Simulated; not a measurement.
# SnCoS4O2, r2SCAN +U: a self-consistent calculation at fixed positions

Program: an electronic-structure code (development build), plane waves with its own PAW datasets. The cell is a known structure type with other elements put in, at an estimated volume. It was generated, and needn't be a real material.

## Input

Lengths are in Å, energies in eV and positions fractional. Keys for the starting density, mixing and convergence are left out.

```yaml
crystal:
  lattice:
    - [0.0, 5.35104859, 0.0]
    - [5.35104859, 0.0, 0.0]
    - [2.6755248, 2.6755248, -5.34995827]
  atoms:
    - { symbol: Sn, position: [0.5, 0.5, 0.0] }
    - { symbol: Co, position: [0.0, 0.0, 0.0] }
    - { symbol: S, position: [0.3753, 0.3753, 0.7336] }
    - { symbol: S, position: [0.6247, 0.1089, 0.2664] }
    - { symbol: S, position: [0.8911, 0.8911, 0.7336] }
    - { symbol: S, position: [0.1089, 0.6247, 0.2664] }
    - { symbol: O, position: [0.75, 0.25, 0.5] }
    - { symbol: O, position: [0.25, 0.75, 0.5] }
kpoints:
  mp_grid: { grid: [4, 4, 4], shift: [0.0, 0.0, 0.0] }
magnetization:
  spin_polarized: true
scf:
  occupations: { method: gaussian, width: 0.2578 }
hamiltonian:
  pseudopotentials: { kind: paw }
  xc: r2scan
  hubbard:
    projectors: all-electron-ortho-atomic
    sites: [{ species: Co, l: d, u_eff: 6.45 }]
basis:
  ecutwfc: 500
```

## Result

- Free energy: -15920.0710 eV per cell, -1990.0089 eV per atom (its zero depends on the PAW datasets)
- Energy extrapolated to zero smearing: -15920.0707 eV per cell
- Valence electrons: 67
- k-points at the start of the run: 36 (the crystal's symmetry wasn't imposed)
- Spin: collinear
- Total spin moment of the cell: about 3.0 μB

Electrons near each atom are the smooth valence density's integral over a sphere (radii in Å: Sn 1.40, Co 1.39, S 1.32, O 0.95). The spheres may overlap, only waves up to 11 Å⁻¹ are summed, and the values aren't ionic charges. The spin moments are the program's own, from other spheres that don't overlap.

| Atom | Electrons | Spin moment, μB |
|---|---|---|
| Sn 1 | 12.34 | 0.01 |
| Co 2 | 16.34 | 2.64 |
| S 3 | 5.27 | 0.02 |
| S 4 | 5.27 | 0.02 |
| S 5 | 5.27 | 0.02 |
| S 6 | 5.27 | 0.02 |
| O 7 | 5.30 | 1.33 |
| O 8 | 5.30 | -1.31 |

Eigenvalues of the Hubbard occupation matrices (spin up; spin down):

- Co 2 3d: 0.99 0.99 0.99 0.99 1.00; 0.09 0.09 0.10 0.99 0.99

Long-wave Fourier components of the smooth valence density, as its integral over the cell times exp(-iG·r), in electrons:

| h k l | d, Å | Re | Im |
|---|---|---|---|
| 0 0 1 | 5.350 | 13.7 | 0.00 |
| 0 1 1 | 4.786 | 4.48 | 0.00 |
| 1 0 1 | 4.786 | 4.48 | 0.00 |
| 0 1 0 | 4.786 | 4.48 | 0.00 |
| 1 0 0 | 4.786 | 4.48 | 0.00 |
| 1 -1 0 | 3.784 | 13.4 | 0.00 |
| 1 1 1 | 3.784 | 13.4 | 0.00 |
| 1 1 2 | 3.089 | 29.6 | -10.8 |
| 1 -1 1 | 3.089 | 29.6 | 10.8 |
| 1 -1 -1 | 3.089 | 29.6 | -10.8 |
| 1 1 0 | 3.089 | 29.6 | 10.8 |
| 0 1 2 | 2.968 | 4.00 | 0.01 |
| 1 0 2 | 2.968 | 4.00 | -0.01 |
| 0 1 -1 | 2.968 | 4.00 | -0.01 |

This state isn't known to be the ground state.
